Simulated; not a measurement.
# Ba3SiGaAl2, a composed functional: a self-consistent calculation at fixed positions

Program: an electronic-structure code (development build), plane waves with its own PAW datasets. The cell is a crystal's, with a point defect. It was generated, and needn't be a real material.

## Input

Lengths are in Å, energies in eV and positions fractional. Keys for the starting density, mixing and convergence are left out.

```yaml
crystal:
  lattice:
    - [-0.209135, 0.055837, 5.223496]
    - [4.26997, -0.015824, -0.173037]
    - [2.202722, 9.528426, -2.590736]
  atoms:
    - { symbol: Ba, position: [0.022836, 0.514232, 0.991964] }
    - { symbol: Si, position: [0.382273, 0.646497, 0.749296] }
    - { symbol: Ga, position: [0.627033, 0.365664, 0.27205] }
    - { symbol: Al, position: [0.433847, 0.092934, 0.854888] }
    - { symbol: Al, position: [0.5097, 0.998539, 0.115727] }
    - { symbol: Ba, position: [0.185182, 0.799477, 0.377466] }
    - { symbol: Ba, position: [0.824721, 0.183865, 0.638061] }
kpoints:
  mp_grid: { grid: [4, 4, 2], shift: [0.5, 0.5, 0.5] }
magnetization:
  spin_polarized: false
scf:
  occupations: { method: fermi_dirac }
  lower_state_search: "off"
hamiltonian:
  pseudopotentials: { kind: paw }
  xc:
    exchange: { pbe: { weight: 1.0, kappa: 0.569, mu: 0.2489 } }
    correlation: pbe
basis:
  ecutwfc: 420
```

## Result

- Free energy: -23415.2006 eV per cell, -3345.0287 eV per atom (its zero depends on the PAW datasets)
- Energy extrapolated to zero smearing: -23415.1173 eV per cell
- Valence electrons: 53
- k-points at the start of the run: 16
- Spin: not polarised

Electrons near each atom are the smooth valence density's integral over a sphere (radii in Å: Ba 1.40, Si 1.40, Ga 1.40, Al 1.40). The spheres may overlap, only waves up to 11 Å⁻¹ are summed, and the values aren't ionic charges.

| Atom | Electrons |
|---|---|
| Ba 1 | 7.42 |
| Si 2 | 3.35 |
| Ga 3 | 12.03 |
| Al 4 | 2.31 |
| Al 5 | 2.10 |
| Ba 6 | 7.37 |
| Ba 7 | 7.40 |

Long-wave Fourier components of the smooth valence density, as its integral over the cell times exp(-iG·r), in electrons:

| h k l | d, Å | Re | Im |
|---|---|---|---|
| 0 0 1 | 9.562 | -1.36 | -7.43 |
| 1 0 0 | 5.054 | -1.34 | 4.59 |
| 1 0 -1 | 5.000 | -0.47 | -8.41 |
| 0 0 2 | 4.781 | -8.17 | 3.72 |
| 0 1 0 | 4.163 | -7.53 | -6.25 |
| 0 1 1 | 4.152 | -7.08 | 6.52 |
| 1 0 1 | 4.077 | 4.02 | 4.66 |
| 1 0 -2 | 3.992 | 5.67 | -5.75 |
| 0 1 -1 | 3.552 | -2.14 | -5.02 |
| 0 1 2 | 3.531 | -3.08 | 4.30 |
| 1 -1 -1 | 3.436 | 14.2 | 0.35 |
| 1 -1 0 | 3.253 | -11.3 | -7.99 |
| 1 -1 -2 | 3.214 | -11.5 | 8.21 |
| 0 0 3 | 3.188 | 12.6 | 6.72 |

This state isn't known to be the ground state.
